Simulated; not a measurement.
# Bi2Cl4Cu2Se2, r2SCAN: a self-consistent calculation at fixed positions

Program: an electronic-structure code (development build), plane waves with its own PAW datasets. The cell is a known structure type with other elements put in, then strained and with its atoms displaced. It was generated, and needn't be a real material.

## Input

Lengths are in Å, energies in eV and positions fractional. Keys for the starting density, mixing and convergence are left out.

```yaml
crystal:
  lattice:
    - [3.809205, -0.054832, -0.008304]
    - [1.992922, -6.396627, -0.020584]
    - [0.017987, -0.022096, -8.655742]
  atoms:
    - { symbol: Bi, position: [0.27715, 0.41905, 0.748599] }
    - { symbol: Bi, position: [0.74636, 0.570783, 0.247865] }
    - { symbol: Cl, position: [0.290084, 0.32793, 0.406578] }
    - { symbol: Cl, position: [0.603367, 0.710184, 0.970614] }
    - { symbol: Cl, position: [0.592365, 0.722358, 0.569901] }
    - { symbol: Cl, position: [0.409931, 0.292234, 0.054418] }
    - { symbol: Cu, position: [0.994701, 0.021491, 0.498615] }
    - { symbol: Cu, position: [0.998474, 0.978715, 0.962649] }
    - { symbol: Se, position: [0.96794, 0.133242, 0.734778] }
    - { symbol: Se, position: [0.047343, 0.866779, 0.257685] }
kpoints:
  mp_grid: { grid: [5, 3, 2], shift: [0.5, 0.0, 0.5] }
magnetization:
  spin_polarized: false
scf:
  occupations: { method: fermi_dirac }
  lower_state_search: "off"
hamiltonian:
  pseudopotentials: { kind: paw }
  xc: r2scan
basis:
  ecutwfc: 500
```

## Result

- Free energy: -53380.2154 eV per cell, -5338.0215 eV per atom (its zero depends on the PAW datasets)
- Energy extrapolated to zero smearing: -53380.2151 eV per cell
- Valence electrons: 128
- k-points at the start of the run: 15
- Spin: not polarised

Electrons near each atom are the smooth valence density's integral over a sphere (radii in Å: Bi 1.40, Cl 1.28, Cu 1.40, Se 1.40). The spheres may overlap, only waves up to 11 Å⁻¹ are summed, and the values aren't ionic charges.

| Atom | Electrons |
|---|---|
| Bi 1 | 12.68 |
| Bi 2 | 12.72 |
| Cl 3 | 6.28 |
| Cl 4 | 6.31 |
| Cl 5 | 6.23 |
| Cl 6 | 6.23 |
| Cu 7 | 18.65 |
| Cu 8 | 18.49 |
| Se 9 | 15.48 |
| Se 10 | 15.24 |

Long-wave Fourier components of the smooth valence density, as its integral over the cell times exp(-iG·r), in electrons:

| h k l | d, Å | Re | Im |
|---|---|---|---|
| 0 0 1 | 8.656 | -1.44 | 2.18 |
| 0 1 0 | 6.367 | 25.4 | -0.03 |
| 0 1 1 | 5.141 | 21.1 | 9.78 |
| 0 1 -1 | 5.117 | -24.1 | -0.94 |
| 0 0 2 | 4.328 | -1.86 | 5.44 |
| 1 1 0 | 3.677 | 36.6 | -0.98 |
| 1 0 0 | 3.620 | 41.1 | -1.83 |
| 0 1 2 | 3.588 | 25.8 | 7.94 |
| 0 1 -2 | 3.571 | 27.2 | -3.92 |
| 1 1 1 | 3.391 | 0.64 | 9.46 |
| 1 1 -1 | 3.378 | -1.90 | 0.43 |
| 1 0 1 | 3.343 | 2.65 | 3.44 |
| 1 0 -1 | 3.337 | -11.7 | -0.71 |
| 0 2 0 | 3.184 | 23.7 | 2.51 |

This state isn't known to be the ground state.
